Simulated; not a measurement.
# Hg4N2Cl2Tl, r2SCAN: a self-consistent calculation at fixed positions

Program: an electronic-structure code (development build), plane waves with its own PAW datasets. The cell is a stack of two films. It was generated, and needn't be a real material.

## Input

Lengths are in Å, energies in eV and positions fractional. Keys for the starting density, mixing and convergence are left out.

```yaml
crystal:
  lattice:
    - [4.418902, 0.002613, -0.019897]
    - [0.003119, 5.274027, -0.005781]
    - [-0.051419, -0.012515, 11.410306]
  atoms:
    - { symbol: Hg, position: [0.98331, 0.862668, 0.464288] }
    - { symbol: "N", position: [0.998949, 0.108707, 0.330175] }
    - { symbol: "N", position: [0.987453, 0.59567, 0.06291] }
    - { symbol: Cl, position: [0.483168, 0.10091, 0.056229] }
    - { symbol: Cl, position: [0.478947, 0.61167, 0.329046] }
    - { symbol: Hg, position: [0.394589, 0.367332, 0.85524] }
    - { symbol: Hg, position: [0.889082, 0.359614, 0.657183] }
    - { symbol: Hg, position: [0.395175, 0.84932, 0.652058] }
    - { symbol: Tl, position: [0.901846, 0.872767, 0.845767] }
kpoints:
  mp_grid: { grid: [4, 4, 2], shift: [0.5, 0.0, 0.0] }
magnetization:
  spin_polarized: false
scf:
  occupations: { method: fermi_dirac, width: 0.0702 }
  lower_state_search: "off"
hamiltonian:
  pseudopotentials: { kind: paw }
  xc: r2scan
basis:
  ecutwfc: 500
```

## Result

- Free energy: -69693.7955 eV per cell, -7743.7551 eV per atom (its zero depends on the PAW datasets)
- Energy extrapolated to zero smearing: -69693.6668 eV per cell
- Valence electrons: 117
- k-points at the start of the run: 16
- Spin: not polarised

Electrons near each atom are the smooth valence density's integral over a sphere (radii in Å: Hg 1.40, N 1.02, Cl 1.28, Tl 1.40). The spheres may overlap, only waves up to 11 Å⁻¹ are summed, and the values aren't ionic charges.

| Atom | Electrons |
|---|---|
| Hg 1 | 18.59 |
| N 2 | 4.25 |
| N 3 | 4.03 |
| Cl 4 | 6.02 |
| Cl 5 | 5.99 |
| Hg 6 | 18.47 |
| Hg 7 | 18.49 |
| Hg 8 | 18.54 |
| Tl 9 | 11.16 |

Long-wave Fourier components of the smooth valence density, as its integral over the cell times exp(-iG·r), in electrons:

| h k l | d, Å | Re | Im |
|---|---|---|---|
| 0 0 1 | 11.410 | -16.4 | 38.3 |
| 0 0 2 | 5.705 | -3.26 | 3.46 |
| 0 1 0 | 5.274 | 5.83 | 8.23 |
| 0 1 -1 | 4.791 | -18.4 | -11.6 |
| 0 1 1 | 4.783 | -5.04 | -23.0 |
| 1 0 0 | 4.419 | 8.41 | -3.09 |
| 1 0 -1 | 4.133 | -20.4 | 1.69 |
| 1 0 1 | 4.108 | -15.6 | -10.3 |
| 0 1 -2 | 3.877 | 10.6 | 10.3 |
| 0 1 2 | 3.869 | 11.0 | 10.1 |
| 0 0 3 | 3.803 | 7.42 | -1.69 |
| 1 0 -2 | 3.509 | 8.03 | -0.32 |
| 1 0 2 | 3.478 | 15.9 | 2.79 |
| 1 1 0 | 3.389 | 10.2 | 4.52 |

This state isn't known to be the ground state.
